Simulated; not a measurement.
# Ca4I4, a composed functional: a self-consistent calculation at fixed positions

Program: an electronic-structure code (development build), plane waves with its own PAW datasets. The system is an isolated atom, molecule or cluster in a periodic box.

## Input

Lengths are in Å, energies in eV and positions fractional. Keys for the starting density, mixing and convergence are left out.

```yaml
crystal:
  lattice:
    - [16.359086, 0.0, 0.0]
    - [0.0, 14.526992, 0.0]
    - [0.0, 0.0, 14.547132]
  atoms:
    - { symbol: Ca, position: [0.496996397, 0.563325783, 0.575647254] }
    - { symbol: I, position: [0.523085957, 0.35881949, 0.556967383] }
    - { symbol: I, position: [0.420353031, 0.609471193, 0.394156658] }
    - { symbol: I, position: [0.666447601, 0.636598225, 0.550316909] }
    - { symbol: Ca, position: [0.482123934, 0.417681438, 0.364686267] }
    - { symbol: I, position: [0.318634402, 0.512874438, 0.641677296] }
    - { symbol: Ca, position: [0.681365598, 0.437661876, 0.487322102] }
    - { symbol: Ca, position: [0.5986872, 0.64118051, 0.358322704] }
kpoints:
  mp_grid: { grid: [1, 1, 1], shift: [0, 0, 0] }
magnetization:
  spin_polarized: false
scf:
  occupations: { method: gaussian, width: 0.1261 }
hamiltonian:
  pseudopotentials: { kind: paw }
  xc: { preset: r2scan0, exx: 0.299 }
basis:
  ecutwfc: 500
```

## Result

- Free energy: -37402.9770 eV per cell, -4675.3721 eV per atom (its zero depends on the PAW datasets)
- Valence electrons: 108
- k-points at the start of the run: 1
- Spin: not polarised

Electrons near each atom are the smooth valence density's integral over a sphere (radii in Å: Ca 1.40, I 1.40). The spheres may overlap, only waves up to 11 Å⁻¹ are summed, and the values aren't ionic charges.

| Atom | Electrons |
|---|---|
| Ca 1 | 8.39 |
| I 2 | 15.19 |
| I 3 | 15.19 |
| I 4 | 15.18 |
| Ca 5 | 8.37 |
| I 6 | 15.11 |
| Ca 7 | 8.33 |
| Ca 8 | 8.33 |

Long-wave Fourier components of the smooth valence density, as its integral over the cell times exp(-iG·r), in electrons:

| h k l | d, Å | Re | Im |
|---|---|---|---|
| 1 0 0 | 16.359 | -77.4 | 6.56 |
| 0 0 1 | 14.547 | -85.3 | 2.87 |
| 0 1 0 | 14.527 | -83.0 | 14.4 |
| 1 0 1 | 10.871 | 67.5 | -6.84 |
| 1 0 -1 | 10.871 | 55.3 | -15.0 |
| 1 1 0 | 10.862 | 54.3 | -6.57 |
| 1 -1 0 | 10.862 | 62.4 | 6.71 |
| 0 1 1 | 10.279 | 71.0 | -14.5 |
| 0 1 -1 | 10.279 | 58.6 | -5.68 |
| 1 1 1 | 8.704 | -56.6 | 4.99 |
| 1 1 -1 | 8.704 | -28.2 | 12.7 |
| 1 -1 1 | 8.704 | -49.6 | 0.29 |
| 1 -1 -1 | 8.704 | -49.0 | 1.81 |
| 2 0 0 | 8.180 | 19.7 | -5.87 |

This state isn't known to be the ground state.
